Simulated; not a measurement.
# Ru2Hf2, a composed functional: a self-consistent calculation at fixed positions

Program: an electronic-structure code (development build), plane waves with its own PAW datasets. The cell is strained, with displaced atoms. It was generated, and needn't be a real material.

## Input

Lengths are in Å, energies in eV and positions fractional. Keys for the starting density, mixing and convergence are left out.

```yaml
crystal:
  lattice:
    - [3.265115, 0.003658, -3.227585]
    - [0.006662, 3.272944, 0.003004]
    - [3.288561, 0.009665, 3.251031]
  atoms:
    - { symbol: Ru, position: [0.990542, 0.510214, 0.496575] }
    - { symbol: Ru, position: [0.511942, 0.476701, 0.024443] }
    - { symbol: Hf, position: [0.997012, 0.99294, 0.012443] }
    - { symbol: Hf, position: [0.494928, 0.99138, 0.492819] }
kpoints:
  mp_grid: { grid: [4, 6, 4], shift: [0.0, 0.0, 0.0] }
magnetization:
  spin_polarized: false
scf:
  occupations: { method: tetrahedron }
  lower_state_search: "off"
hamiltonian:
  pseudopotentials: { kind: paw }
  xc: { exchange: b88, correlation: lyp }
basis:
  ecutwfc: 420
```

## Result

- Free energy: -43277.8856 eV per cell, -10819.4714 eV per atom (its zero depends on the PAW datasets)
- Valence electrons: 84
- k-points at the start of the run: 52
- Spin: not polarised

Electrons near each atom are the smooth valence density's integral over a sphere (radii in Å: Ru 1.40, Hf 1.40). The spheres may overlap, only waves up to 11 Å⁻¹ are summed, and the values aren't ionic charges.

| Atom | Electrons |
|---|---|
| Ru 1 | 15.28 |
| Ru 2 | 15.30 |
| Hf 3 | 24.12 |
| Hf 4 | 24.14 |

Long-wave Fourier components of the smooth valence density, as its integral over the cell times exp(-iG·r), in electrons:

| h k l | d, Å | Re | Im |
|---|---|---|---|
| 0 0 1 | 4.624 | -0.20 | -4.92 |
| 1 0 0 | 4.591 | 0.02 | 1.45 |
| 1 0 1 | 3.277 | 16.0 | 1.87 |
| 0 1 0 | 3.273 | 15.9 | 0.95 |
| 1 0 -1 | 3.239 | 15.7 | 0.32 |
| 0 1 1 | 2.677 | 0.06 | -2.47 |
| 1 1 0 | 2.667 | 0.01 | 0.32 |
| 0 1 -1 | 2.666 | 0.23 | -1.49 |
| 1 -1 0 | 2.663 | -0.15 | -3.02 |
| 1 1 1 | 2.320 | 42.6 | 1.17 |
| 0 0 2 | 2.312 | 42.0 | -2.79 |
| 1 -1 1 | 2.311 | 41.9 | -2.73 |
| 1 -1 -1 | 2.304 | 42.4 | 0.04 |
| 1 1 -1 | 2.300 | 42.0 | 3.96 |

This state isn't known to be the ground state.
